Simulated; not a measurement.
# Rb2Pt3S4, HSE06: a self-consistent calculation at fixed positions

Program: an electronic-structure code (development build), plane waves with its own PAW datasets. The cell is strained, with displaced atoms. It was generated, and needn't be a real material.

## Input

Lengths are in Å, energies in eV and positions fractional. Keys for the starting density, mixing and convergence are left out.

```yaml
crystal:
  lattice:
    - [-3.375163, 5.729274, -0.009026]
    - [3.294901, -0.058387, 6.764162]
    - [3.175664, 5.611673, 0.0097]
  atoms:
    - { symbol: Rb, position: [0.354154, 0.702945, 0.657298] }
    - { symbol: Rb, position: [0.646795, 0.347562, 0.322568] }
    - { symbol: Pt, position: [0.97905, 0.00913, 0.996738] }
    - { symbol: S, position: [0.327506, 0.272008, 0.016725] }
    - { symbol: S, position: [0.968791, 0.228099, 0.690299] }
    - { symbol: S, position: [0.66355, 0.732898, 0.944401] }
    - { symbol: S, position: [0.077169, 0.797605, 0.253101] }
    - { symbol: Pt, position: [0.987613, 0.00321, 0.490867] }
    - { symbol: Pt, position: [0.442028, 0.994025, 0.025458] }
kpoints:
  mp_grid: { grid: [2, 2, 2], shift: [0, 0, 0] }
magnetization:
  spin_polarized: false
scf:
  occupations: { method: fermi_dirac }
hamiltonian:
  pseudopotentials: { kind: paw }
  xc: hse06
basis:
  ecutwfc: 420
```

## Result

The hybrid ran on the mesh above. Its free energy and density were then corrected to a 4×3×4 mesh, by adding the change that a PBE run showed between the two meshes.

- Free energy: -47729.7932 eV per cell, -5303.3104 eV per atom (its zero depends on the PAW datasets)
- Valence electrons: 96
- k-points at the start of the run: 8
- Spin: not polarised

Electrons near each atom are the smooth valence density's integral over a sphere (radii in Å: Rb 1.40, Pt 1.40, S 1.32). The spheres may overlap, only waves up to 11 Å⁻¹ are summed, and the values aren't ionic charges.

| Atom | Electrons |
|---|---|
| Rb 1 | 7.45 |
| Rb 2 | 7.44 |
| Pt 3 | 16.83 |
| S 4 | 5.21 |
| S 5 | 5.42 |
| S 6 | 5.13 |
| S 7 | 5.88 |
| Pt 8 | 16.98 |
| Pt 9 | 17.21 |

Long-wave Fourier components of the smooth valence density, as its integral over the cell times exp(-iG·r), in electrons:

| h k l | d, Å | Re | Im |
|---|---|---|---|
| 0 1 0 | 6.755 | 43.0 | 0.19 |
| 1 0 1 | 5.668 | -12.9 | -3.13 |
| 1 -1 0 | 5.307 | 17.2 | -0.95 |
| 1 0 0 | 5.288 | 12.0 | -3.56 |
| 0 1 1 | 5.170 | 12.8 | -1.72 |
| 0 0 1 | 5.152 | 15.3 | -2.55 |
| 1 1 1 | 4.342 | -16.3 | -4.28 |
| 1 -1 1 | 4.341 | -21.2 | -2.80 |
| 1 -2 0 | 3.556 | 17.1 | 4.04 |
| 1 1 0 | 3.539 | 21.0 | -5.66 |
| 0 2 1 | 3.514 | 19.7 | -5.44 |
| 0 1 -1 | 3.497 | 15.9 | 1.87 |
| 0 2 0 | 3.377 | 18.6 | 2.04 |
| 1 -1 -1 | 3.274 | 10.2 | -5.10 |

This state isn't known to be the ground state.
